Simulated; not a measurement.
# Ba2CoO6W, HSE06: a self-consistent calculation at fixed positions

Program: an electronic-structure code (development build), plane waves with its own PAW datasets. The cell matches entry 4031514 of the Crystallography Open Database, at 1.043 times its volume per atom.

## Input

Lengths are in Å, energies in eV and positions fractional. Keys for the starting density, mixing and convergence are left out.

```yaml
crystal:
  lattice:
    - [0.0, 4.11167, 4.11167]
    - [4.11167, 0.0, 4.11167]
    - [4.11167, 4.11167, 0.0]
  atoms:
    - { symbol: Ba, position: [0.25, 0.25, 0.25] }
    - { symbol: Ba, position: [0.75, 0.75, 0.75] }
    - { symbol: Co, position: [0.0, 0.0, 0.0] }
    - { symbol: O, position: [0.7375, 0.2625, 0.2625] }
    - { symbol: O, position: [0.2625, 0.7375, 0.2625] }
    - { symbol: O, position: [0.2625, 0.7375, 0.7375] }
    - { symbol: O, position: [0.7375, 0.2625, 0.7375] }
    - { symbol: O, position: [0.2625, 0.2625, 0.7375] }
    - { symbol: O, position: [0.7375, 0.7375, 0.2625] }
    - { symbol: W, position: [0.5, 0.5, 0.5] }
kpoints:
  mp_grid: { grid: [2, 2, 2], shift: [0, 0, 0] }
magnetization:
  spin_polarized: false
scf:
  occupations: { method: fermi_dirac, width: 0.0152 }
hamiltonian:
  pseudopotentials: { kind: paw }
  xc: hse06
total_charge: 2
basis:
  ecutwfc: 420
```

## Result

The hybrid ran on the mesh above. Its free energy and density were then corrected to a 4×4×4 mesh, by adding the change that a PBE run showed between the two meshes.

- Free energy: -30848.3059 eV per cell, -3084.8306 eV per atom (its zero depends on the PAW datasets)
- Valence electrons: 85
- k-points at the start of the run: 3
- Spin: not polarised

Electrons near each atom are the smooth valence density's integral over a sphere (radii in Å: Ba 1.40, Co 1.39, O 0.95, W 1.40). The spheres may overlap, only waves up to 11 Å⁻¹ are summed, and the values aren't ionic charges.

| Atom | Electrons |
|---|---|
| Ba 1 | 7.29 |
| Ba 2 | 7.29 |
| Co 3 | 15.93 |
| O 4 | 5.62 |
| O 5 | 5.62 |
| O 6 | 5.62 |
| O 7 | 5.62 |
| O 8 | 5.62 |
| O 9 | 5.62 |
| W 10 | 12.91 |

Long-wave Fourier components of the smooth valence density, as its integral over the cell times exp(-iG·r), in electrons:

| h k l | d, Å | Re | Im |
|---|---|---|---|
| 0 0 1 | 4.748 | 1.85 | 0.00 |
| 0 1 0 | 4.748 | 1.85 | 0.00 |
| 1 0 0 | 4.748 | 1.85 | 0.00 |
| 1 1 1 | 4.748 | 1.85 | 0.00 |
| 0 1 1 | 4.112 | 22.8 | 0.00 |
| 1 0 1 | 4.112 | 22.8 | 0.00 |
| 1 1 0 | 4.112 | 22.8 | 0.00 |
| 0 1 -1 | 2.907 | 16.7 | 0.00 |
| 1 0 -1 | 2.907 | 16.7 | 0.00 |
| 1 1 2 | 2.907 | 16.7 | 0.00 |
| 1 2 1 | 2.907 | 16.7 | 0.00 |
| 1 -1 0 | 2.907 | 16.7 | 0.00 |
| 2 1 1 | 2.907 | 16.7 | 0.00 |
| 0 1 2 | 2.479 | 6.17 | 0.00 |

This state isn't known to be the ground state.
